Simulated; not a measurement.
# Cu2Cr4O8, PBE +U: a self-consistent calculation at fixed positions

Program: an electronic-structure code (development build), plane waves with its own PAW datasets. The cell matches entry 1543899 of the Crystallography Open Database, at 1.010 times its volume per atom.

## Input

Lengths are in Å, energies in eV and positions fractional. Keys for the starting density, mixing and convergence are left out.

```yaml
crystal:
  lattice:
    - [-3.02416046, 3.02416046, 3.90281082]
    - [3.02416046, -3.02416046, 3.90281082]
    - [3.02416046, 3.02416046, -3.90281082]
  atoms:
    - { symbol: Cu, position: [0.625, 0.375, 0.25] }
    - { symbol: Cu, position: [0.375, 0.625, 0.75] }
    - { symbol: Cr, position: [0.0, 0.0, 0.0] }
    - { symbol: Cr, position: [0.0, 0.5, 0.0] }
    - { symbol: Cr, position: [0.5, 0.0, 0.5] }
    - { symbol: Cr, position: [0.0, 0.0, 0.5] }
    - { symbol: O, position: [0.78867, 0.25374, 0.53493] }
    - { symbol: O, position: [0.25374, 0.21881, 0.46507] }
    - { symbol: O, position: [0.21881, 0.25374, 0.96507] }
    - { symbol: O, position: [0.25374, 0.78867, 0.03493] }
    - { symbol: O, position: [0.21133, 0.74626, 0.46507] }
    - { symbol: O, position: [0.74626, 0.21133, 0.96507] }
    - { symbol: O, position: [0.78119, 0.74626, 0.03493] }
    - { symbol: O, position: [0.74626, 0.78119, 0.53493] }
kpoints:
  mp_grid: { grid: [4, 4, 4], shift: [0.0, 0.0, 0.0] }
magnetization:
  spin_polarized: true
scf:
  occupations: { method: fermi_dirac }
hamiltonian:
  pseudopotentials: { kind: paw }
  xc: pbe
  hubbard:
    projectors: all-electron-ortho-atomic
    sites:
      - { species: Cr, l: d, u_eff: 6.52 }
      - { species: Cu, l: d, u_eff: 5.73 }
basis:
  ecutwfc: 420
```

## Result

- Free energy: -31286.4444 eV per cell, -2234.7460 eV per atom (its zero depends on the PAW datasets)
- Energy extrapolated to zero smearing: -31286.4430 eV per cell
- Valence electrons: 142
- k-points at the start of the run: 36 (the crystal's symmetry wasn't imposed)
- Spin: collinear
- Total spin moment of the cell: about 10.0 μB

Electrons near each atom are the smooth valence density's integral over a sphere (radii in Å: Cu 1.40, Cr 1.40, O 0.95). The spheres may overlap, only waves up to 11 Å⁻¹ are summed, and the values aren't ionic charges. The spin moments are the program's own, from other spheres that don't overlap.

| Atom | Electrons | Spin moment, μB |
|---|---|---|
| Cu 1 | 18.86 | -0.66 |
| Cu 2 | 18.86 | -0.66 |
| Cr 3 | 14.05 | 2.52 |
| Cr 4 | 14.05 | 2.52 |
| Cr 5 | 14.05 | 2.52 |
| Cr 6 | 14.05 | 2.52 |
| O 7 | 5.78 | -0.12 |
| O 8 | 5.78 | -0.12 |
| O 9 | 5.78 | -0.12 |
| O 10 | 5.78 | -0.12 |
| O 11 | 5.78 | -0.12 |
| O 12 | 5.78 | -0.12 |
| O 13 | 5.78 | -0.12 |
| O 14 | 5.78 | -0.12 |

Long-wave Fourier components of the smooth valence density, as its integral over the cell times exp(-iG·r), in electrons:

| h k l | d, Å | Re | Im |
|---|---|---|---|
| 0 1 0 | 4.781 | 3.55 | 0.00 |
| 0 1 -1 | 4.781 | -3.55 | 0.00 |
| 1 0 0 | 4.781 | 3.55 | 0.00 |
| 1 0 -1 | 4.781 | 3.55 | 0.00 |
| 1 -1 1 | 3.024 | -30.7 | 0.00 |
| 1 -1 -1 | 3.024 | 30.7 | 0.00 |
| 0 2 -1 | 2.883 | -27.9 | 0.00 |
| 1 1 0 | 2.883 | 27.9 | 0.00 |
| 1 1 -2 | 2.883 | -27.9 | 0.00 |
| 2 0 -1 | 2.883 | 27.9 | 0.00 |
| 0 1 1 | 2.556 | -31.6 | 0.00 |
| 0 1 -2 | 2.556 | 31.6 | 0.00 |
| 1 0 1 | 2.556 | 31.6 | 0.00 |
| 1 0 -2 | 2.556 | 31.6 | 0.00 |

This state isn't known to be the ground state.
